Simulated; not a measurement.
# Ti4Tl4Br12Cl, PBE: a self-consistent calculation at fixed positions

Program: an electronic-structure code (development build), plane waves with its own PAW datasets. The cell is a crystal's, with a point defect. It was generated, and needn't be a real material.

## Input

Lengths are in Å, energies in eV and positions fractional. Keys for the starting density, mixing and convergence are left out.

```yaml
crystal:
  lattice:
    - [5.470543, -0.030511, -5.481672]
    - [-0.047091, 10.944412, 0.013931]
    - [5.426231, -0.01658, 5.437361]
  atoms:
    - { symbol: Ti, position: [0.994073, 0.234184, 0.476508] }
    - { symbol: Ti, position: [0.002215, 0.714495, 0.508059] }
    - { symbol: Ti, position: [0.463788, 0.26653, 0.983679] }
    - { symbol: Ti, position: [0.491903, 0.763553, 0.038283] }
    - { symbol: Tl, position: [0.017384, 0.027157, 0.979828] }
    - { symbol: Tl, position: [0.005998, 0.473778, 0.995246] }
    - { symbol: Tl, position: [0.485791, 0.002608, 0.492654] }
    - { symbol: Tl, position: [0.475493, 0.512278, 0.47583] }
    - { symbol: Br, position: [0.230183, 0.24332, 0.803691] }
    - { symbol: Br, position: [0.263126, 0.7722, 0.740382] }
    - { symbol: Br, position: [0.754592, 0.224568, 0.268914] }
    - { symbol: Br, position: [0.720489, 0.747788, 0.250997] }
    - { symbol: Br, position: [0.982457, 0.996621, 0.511428] }
    - { symbol: Br, position: [0.999734, 0.492259, 0.490356] }
    - { symbol: Br, position: [0.488128, 0.998715, 0.005431] }
    - { symbol: Br, position: [0.535261, 0.499897, 0.007142] }
    - { symbol: Br, position: [0.250653, 0.255616, 0.257224] }
    - { symbol: Br, position: [0.249664, 0.748973, 0.258092] }
    - { symbol: Br, position: [0.731433, 0.259756, 0.772449] }
    - { symbol: Br, position: [0.798389, 0.723684, 0.725743] }
    - { symbol: Cl, position: [0.760347, 0.49521, 0.197952] }
kpoints:
  mp_grid: { grid: [3, 2, 3], shift: [0.5, 0.5, 0.0] }
magnetization:
  spin_polarized: false
scf:
  occupations: { method: fermi_dirac, width: 0.0727 }
  lower_state_search: "off"
hamiltonian:
  pseudopotentials: { kind: paw }
  xc: pbe
basis:
  ecutwfc: 420
```

## Result

- Free energy: -90265.1825 eV per cell, -4298.3420 eV per atom (its zero depends on the PAW datasets)
- Energy extrapolated to zero smearing: -90264.9551 eV per cell
- Valence electrons: 191
- k-points at the start of the run: 9
- Spin: not polarised

Electrons near each atom are the smooth valence density's integral over a sphere (radii in Å: Ti 1.40, Tl 1.40, Br 1.40, Cl 1.28). The spheres may overlap, only waves up to 11 Å⁻¹ are summed, and the values aren't ionic charges.

| Atom | Electrons |
|---|---|
| Ti 1 | 10.67 |
| Ti 2 | 10.84 |
| Ti 3 | 10.84 |
| Ti 4 | 10.72 |
| Tl 5 | 11.08 |
| Tl 6 | 11.21 |
| Tl 7 | 11.06 |
| Tl 8 | 11.08 |
| Br 9 | 6.20 |
| Br 10 | 6.06 |
| Br 11 | 6.13 |
| Br 12 | 6.15 |
| Br 13 | 6.07 |
| Br 14 | 6.14 |
| Br 15 | 6.09 |
| Br 16 | 6.22 |
| Br 17 | 6.11 |
| Br 18 | 6.11 |
| Br 19 | 6.07 |
| Br 20 | 6.17 |
| Cl 21 | 6.45 |

Long-wave Fourier components of the smooth valence density, as its integral over the cell times exp(-iG·r), in electrons:

| h k l | d, Å | Re | Im |
|---|---|---|---|
| 0 1 0 | 10.944 | -7.90 | -3.91 |
| 1 0 0 | 7.744 | 1.44 | 0.33 |
| 0 0 1 | 7.682 | 2.14 | -9.78 |
| 1 -1 0 | 6.345 | -1.28 | -3.07 |
| 0 1 -1 | 6.300 | -2.74 | -14.8 |
| 1 1 0 | 6.298 | -2.99 | -12.9 |
| 0 1 1 | 6.275 | 0.42 | -0.42 |
| 0 2 0 | 5.472 | -13.0 | -4.92 |
| 1 0 -1 | 5.459 | -24.8 | -7.87 |
| 1 0 1 | 5.448 | -13.8 | 4.46 |
| 1 -1 1 | 4.894 | 9.86 | -1.48 |
| 1 -1 -1 | 4.890 | -0.46 | -2.80 |
| 1 1 -1 | 4.880 | 6.85 | -8.35 |
| 1 1 1 | 4.861 | -11.6 | -7.06 |

This state isn't known to be the ground state.
